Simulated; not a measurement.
# Li2As2S4, a composed functional: a self-consistent calculation at fixed positions

Program: an electronic-structure code (development build), plane waves with its own PAW datasets. The cell is a known structure type with other elements put in, then strained and with its atoms displaced. It was generated, and needn't be a real material.

## Input

Lengths are in Å, energies in eV and positions fractional. Keys for the starting density, mixing and convergence are left out.

```yaml
crystal:
  lattice:
    - [5.458034, 0.019416, -0.065354]
    - [-0.125652, 5.444418, 0.003046]
    - [-0.146163, -0.259495, 5.374914]
  atoms:
    - { symbol: Li, position: [0.282024, 0.720844, 0.048993] }
    - { symbol: Li, position: [0.72112, 0.278498, 0.963912] }
    - { symbol: As, position: [0.164303, 0.269139, 0.439013] }
    - { symbol: As, position: [0.79623, 0.758916, 0.527894] }
    - { symbol: S, position: [0.254907, 0.772375, 0.481598] }
    - { symbol: S, position: [0.75189, 0.240586, 0.46033] }
    - { symbol: S, position: [0.257839, 0.252789, 0.036222] }
    - { symbol: S, position: [0.738343, 0.718823, 0.955098] }
kpoints:
  mp_grid: { grid: [4, 4, 4], shift: [0.5, 0.5, 0.0] }
magnetization:
  spin_polarized: false
scf:
  occupations: { method: cold, width: 0.0146 }
  lower_state_search: "off"
hamiltonian:
  pseudopotentials: { kind: paw }
  xc: { exchange: r2scan, correlation: pbe }
basis:
  ecutwfc: 500
```

## Result

- Free energy: -13766.1346 eV per cell, -1720.7668 eV per atom (its zero depends on the PAW datasets)
- Energy extrapolated to zero smearing: -13766.1346 eV per cell
- Valence electrons: 60
- k-points at the start of the run: 32
- Spin: not polarised

Electrons near each atom are the smooth valence density's integral over a sphere (radii in Å: Li 1.40, As 1.40, S 1.32). The spheres may overlap, only waves up to 11 Å⁻¹ are summed, and the values aren't ionic charges.

| Atom | Electrons |
|---|---|
| Li 1 | 2.68 |
| Li 2 | 2.61 |
| As 3 | 13.94 |
| As 4 | 13.67 |
| S 5 | 5.23 |
| S 6 | 5.32 |
| S 7 | 5.37 |
| S 8 | 5.30 |

Long-wave Fourier components of the smooth valence density, as the integral over the cell of the density times exp(-iG·r), in electrons:

| h k l | d, Å | Re | Im |
|---|---|---|---|
| 1 0 0 | 5.453 | 8.68 | 1.18 |
| 0 1 0 | 5.439 | -1.78 | -0.06 |
| 0 0 1 | 5.373 | -19.7 | -4.18 |
| 0 1 -1 | 3.917 | 5.91 | -1.22 |
| 1 0 -1 | 3.907 | -1.71 | 0.06 |
| 1 -1 0 | 3.893 | 16.3 | 3.67 |
| 1 1 0 | 3.810 | -16.8 | -1.98 |
| 1 0 1 | 3.752 | -17.5 | -3.07 |
| 0 1 1 | 3.734 | -8.78 | -0.58 |
| 1 1 -1 | 3.203 | 12.5 | -0.27 |
| 1 -1 1 | 3.160 | -6.44 | -3.72 |
| 1 -1 -1 | 3.144 | -12.8 | -3.80 |
| 1 1 1 | 3.021 | 9.27 | 0.75 |
| 2 0 0 | 2.727 | -24.2 | -2.94 |

This state isn't known to be the ground state.
